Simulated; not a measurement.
# H8Cl2N4Zn, PBE: a self-consistent calculation at fixed positions

Program: an electronic-structure code (development build), plane waves with its own PAW datasets. The cell is strained, with displaced atoms. It was generated, and needn't be a real material.

## Input

Lengths are in Å, energies in eV and positions fractional. Keys for the starting density, mixing and convergence are left out.

```yaml
crystal:
  lattice:
    - [4.346588, 3.807021, 0.013737]
    - [4.38582, -3.851553, 0.010411]
    - [1.063408, -0.007149, -3.872948]
  atoms:
    - { symbol: H, position: [0.341518, 0.001576, 0.454133] }
    - { symbol: H, position: [0.984549, 0.688053, 0.548257] }
    - { symbol: H, position: [0.649239, 0.989524, 0.555664] }
    - { symbol: H, position: [0.998355, 0.307477, 0.485617] }
    - { symbol: Cl, position: [0.289565, 0.294229, 0.997133] }
    - { symbol: Cl, position: [0.720158, 0.71186, 0.984091] }
    - { symbol: "N", position: [0.255294, 0.859319, 0.610524] }
    - { symbol: "N", position: [0.151926, 0.747204, 0.381755] }
    - { symbol: "N", position: [0.776258, 0.157242, 0.37993] }
    - { symbol: "N", position: [0.857793, 0.242395, 0.628504] }
    - { symbol: H, position: [0.383929, 0.737991, 0.652691] }
    - { symbol: H, position: [0.269268, 0.62901, 0.306777] }
    - { symbol: H, position: [0.618093, 0.267465, 0.330517] }
    - { symbol: H, position: [0.737561, 0.385186, 0.665147] }
    - { symbol: Zn, position: [0.996261, 0.990695, 0.009644] }
kpoints:
  mp_grid: { grid: [3, 3, 5], shift: [0.5, 0.5, 0.5] }
magnetization:
  spin_polarized: false
scf:
  occupations: { method: fermi_dirac, width: 0.1216 }
  lower_state_search: "off"
hamiltonian:
  pseudopotentials: { kind: paw }
  xc: pbe
basis:
  ecutwfc: 420
```

## Result

- Free energy: -7144.1949 eV per cell, -476.2797 eV per atom (its zero depends on the PAW datasets)
- Energy extrapolated to zero smearing: -7144.1949 eV per cell
- Valence electrons: 54
- k-points at the start of the run: 23
- Spin: not polarised

Electrons near each atom are the smooth valence density's integral over a sphere (radii in Å: H 0.66, Cl 1.28, N 1.02, Zn 1.40). The spheres may overlap, only waves up to 11 Å⁻¹ are summed, and the values aren't ionic charges.

| Atom | Electrons |
|---|---|
| H 1 | 0.91 |
| H 2 | 0.81 |
| H 3 | 0.62 |
| H 4 | 1.07 |
| Cl 5 | 6.25 |
| Cl 6 | 6.26 |
| N 7 | 5.48 |
| N 8 | 5.46 |
| N 9 | 5.39 |
| N 10 | 5.68 |
| H 11 | 1.06 |
| H 12 | 1.09 |
| H 13 | 0.87 |
| H 14 | 0.95 |
| Zn 15 | 11.56 |

Long-wave Fourier components of the smooth valence density, as its integral over the cell times exp(-iG·r), in electrons:

| h k l | d, Å | Re | Im |
|---|---|---|---|
| 0 1 0 | 5.695 | 12.8 | 0.46 |
| 1 0 0 | 5.641 | 13.4 | 0.12 |
| 1 1 0 | 4.213 | 14.9 | 0.08 |
| 0 0 1 | 3.876 | 3.66 | 0.09 |
| 1 -1 0 | 3.829 | 3.69 | 0.19 |
| 0 1 1 | 3.507 | 3.66 | -0.01 |
| 1 0 1 | 3.492 | 3.39 | -0.20 |
| 1 1 1 | 3.319 | 0.18 | 0.40 |
| 0 1 -1 | 2.968 | 2.86 | 0.72 |
| 1 0 -1 | 2.962 | 3.93 | 1.23 |
| 0 2 0 | 2.847 | -6.68 | 1.09 |
| 2 0 0 | 2.820 | -5.99 | 2.24 |
| 1 -1 -1 | 2.725 | 22.6 | -0.45 |
| 1 -1 1 | 2.723 | 22.3 | -0.66 |

This state isn't known to be the ground state.
